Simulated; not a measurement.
# V8Lu4GeSn7, a composed functional: a self-consistent calculation at fixed positions

Program: an electronic-structure code (development build), plane waves with its own PAW datasets. The cell is a crystal's, with a point defect. It was generated, and needn't be a real material.

## Input

Lengths are in Å, energies in eV and positions fractional. Keys for the starting density, mixing and convergence are left out.

```yaml
crystal:
  lattice:
    - [4.454783, -0.013701, -7.081288]
    - [-4.463379, 7.727935, 0.009518]
    - [4.453397, 0.002975, 7.080416]
  atoms:
    - { symbol: V, position: [0.351188, 0.321377, 0.976425] }
    - { symbol: V, position: [0.328598, 0.826286, 0.981503] }
    - { symbol: V, position: [0.870892, 0.343858, 0.497111] }
    - { symbol: V, position: [0.832608, 0.836177, 0.478895] }
    - { symbol: V, position: [0.157901, 0.170005, 0.523505] }
    - { symbol: V, position: [0.159827, 0.676921, 0.502197] }
    - { symbol: V, position: [0.660187, 0.173745, 0.035412] }
    - { symbol: V, position: [0.654973, 0.670531, 0.007874] }
    - { symbol: Lu, position: [0.994313, 0.0104, 0.996878] }
    - { symbol: Lu, position: [0.015354, 0.528557, 0.004323] }
    - { symbol: Lu, position: [0.504529, 0.987993, 0.492067] }
    - { symbol: Lu, position: [0.491885, 0.49371, 0.504017] }
    - { symbol: Ge, position: [0.051128, 0.334969, 0.285803] }
    - { symbol: Sn, position: [0.052244, 0.841178, 0.289396] }
    - { symbol: Sn, position: [0.548865, 0.331331, 0.785118] }
    - { symbol: Sn, position: [0.542103, 0.833921, 0.792245] }
    - { symbol: Sn, position: [0.453902, 0.148454, 0.198112] }
    - { symbol: Sn, position: [0.456203, 0.667136, 0.211448] }
    - { symbol: Sn, position: [0.949714, 0.168485, 0.693026] }
    - { symbol: Sn, position: [0.979037, 0.677848, 0.721953] }
kpoints:
  mp_grid: { grid: [3, 3, 3], shift: [0.0, 0.5, 0.0] }
magnetization:
  spin_polarized: false
scf:
  occupations: { method: gaussian, width: 0.1708 }
  lower_state_search: "off"
hamiltonian:
  pseudopotentials: { kind: paw }
  xc: { exchange: pbe, correlation: pbe }
basis:
  ecutwfc: 420
```

## Result

- Free energy: -128686.9304 eV per cell, -6434.3465 eV per atom (its zero depends on the PAW datasets)
- Energy extrapolated to zero smearing: -128686.7532 eV per cell
- Valence electrons: 316
- k-points at the start of the run: 14
- Spin: not polarised

Electrons near each atom are the smooth valence density's integral over a sphere (radii in Å: V 1.40, Lu 1.40, Ge 1.40, Sn 1.40). The spheres may overlap, only waves up to 11 Å⁻¹ are summed, and the values aren't ionic charges.

| Atom | Electrons |
|---|---|
| V 1 | 11.83 |
| V 2 | 12.07 |
| V 3 | 11.86 |
| V 4 | 11.89 |
| V 5 | 11.89 |
| V 6 | 11.86 |
| V 7 | 11.87 |
| V 8 | 11.86 |
| Lu 9 | 22.75 |
| Lu 10 | 22.79 |
| Lu 11 | 22.81 |
| Lu 12 | 22.73 |
| Ge 13 | 12.97 |
| Sn 14 | 12.54 |
| Sn 15 | 12.51 |
| Sn 16 | 12.53 |
| Sn 17 | 12.54 |
| Sn 18 | 12.54 |
| Sn 19 | 12.57 |
| Sn 20 | 12.58 |

Long-wave Fourier components of the smooth valence density, as its integral over the cell times exp(-iG·r), in electrons:

| h k l | d, Å | Re | Im |
|---|---|---|---|
| 0 1 0 | 7.723 | 2.71 | 4.22 |
| 1 0 -1 | 7.081 | 33.3 | -0.31 |
| 1 -1 0 | 6.785 | -3.11 | 4.21 |
| 0 1 -1 | 6.778 | -0.66 | 5.12 |
| 0 0 1 | 6.773 | 0.24 | -1.16 |
| 1 0 0 | 6.768 | 1.56 | -5.60 |
| 1 -1 -1 | 5.225 | -3.23 | -11.7 |
| 1 1 -1 | 5.213 | 1.88 | 2.20 |
| 1 -1 1 | 4.454 | 0.91 | -3.87 |
| 1 -2 0 | 4.258 | -0.82 | 10.9 |
| 0 2 -1 | 4.253 | -1.83 | -12.6 |
| 0 1 1 | 4.250 | 0.76 | 0.87 |
| 1 1 0 | 4.245 | 0.64 | 4.14 |
| 2 -1 -1 | 4.030 | 0.02 | 9.61 |

This state isn't known to be the ground state.
